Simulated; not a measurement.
# Si2Rh4Ce2, PBE: a self-consistent calculation at fixed positions

Program: an electronic-structure code (development build), plane waves with its own PAW datasets. The cell is strained, with displaced atoms. It was generated, and needn't be a real material.

## Input

Lengths are in Å, energies in eV and positions fractional. Keys for the starting density, mixing and convergence are left out.

```yaml
crystal:
  lattice:
    - [3.964851, -0.02805, -0.020747]
    - [2.043955, -8.918571, -0.030427]
    - [0.020881, -0.009201, -4.022522]
  atoms:
    - { symbol: Si, position: [0.332115, 0.348, 0.75522] }
    - { symbol: Si, position: [0.644293, 0.619902, 0.225451] }
    - { symbol: Rh, position: [0.793344, 0.489187, 0.713539] }
    - { symbol: Rh, position: [0.207387, 0.500301, 0.239505] }
    - { symbol: Ce, position: [0.110773, 0.788626, 0.777994] }
    - { symbol: Ce, position: [0.93786, 0.179718, 0.232383] }
    - { symbol: Rh, position: [0.421265, 0.090502, 0.7493] }
    - { symbol: Rh, position: [0.555512, 0.886413, 0.259851] }
kpoints:
  mp_grid: { grid: [5, 2, 5], shift: [0.5, 0.0, 0.0] }
magnetization:
  spin_polarized: false
scf:
  occupations: { method: fermi_dirac }
  lower_state_search: "off"
hamiltonian:
  pseudopotentials: { kind: paw }
  xc: pbe
basis:
  ecutwfc: 420
```

## Result

- Free energy: -40041.2699 eV per cell, -5005.1587 eV per atom (its zero depends on the PAW datasets)
- Energy extrapolated to zero smearing: -40041.0851 eV per cell
- Valence electrons: 100
- k-points at the start of the run: 26
- Spin: not polarised

Electrons near each atom are the smooth valence density's integral over a sphere (radii in Å: Si 1.40, Rh 1.40, Ce 1.40). The spheres may overlap, only waves up to 11 Å⁻¹ are summed, and the values aren't ionic charges.

| Atom | Electrons |
|---|---|
| Si 1 | 4.09 |
| Si 2 | 4.33 |
| Rh 3 | 16.76 |
| Rh 4 | 16.78 |
| Ce 5 | 9.39 |
| Ce 6 | 9.41 |
| Rh 7 | 16.49 |
| Rh 8 | 16.42 |

Long-wave Fourier components of the smooth valence density, as its integral over the cell times exp(-iG·r), in electrons:

| h k l | d, Å | Re | Im |
|---|---|---|---|
| 0 1 0 | 8.904 | -3.87 | 1.06 |
| 0 2 0 | 4.452 | 22.7 | 0.46 |
| 0 0 1 | 4.022 | -0.62 | -0.34 |
| 1 1 0 | 3.881 | -21.6 | -4.58 |
| 1 0 0 | 3.858 | -7.55 | -3.60 |
| 0 1 1 | 3.672 | 8.59 | 0.81 |
| 0 1 -1 | 3.660 | -5.22 | -0.21 |
| 1 2 0 | 3.318 | -11.3 | -2.45 |
| 1 -1 0 | 3.276 | -17.4 | 0.68 |
| 0 2 1 | 2.991 | 8.35 | -0.02 |
| 0 2 -1 | 2.978 | -14.0 | -2.19 |
| 0 3 0 | 2.968 | -33.9 | -5.41 |
| 1 1 1 | 2.809 | 10.1 | 3.05 |
| 1 0 1 | 2.797 | -4.41 | -3.22 |

This state isn't known to be the ground state.
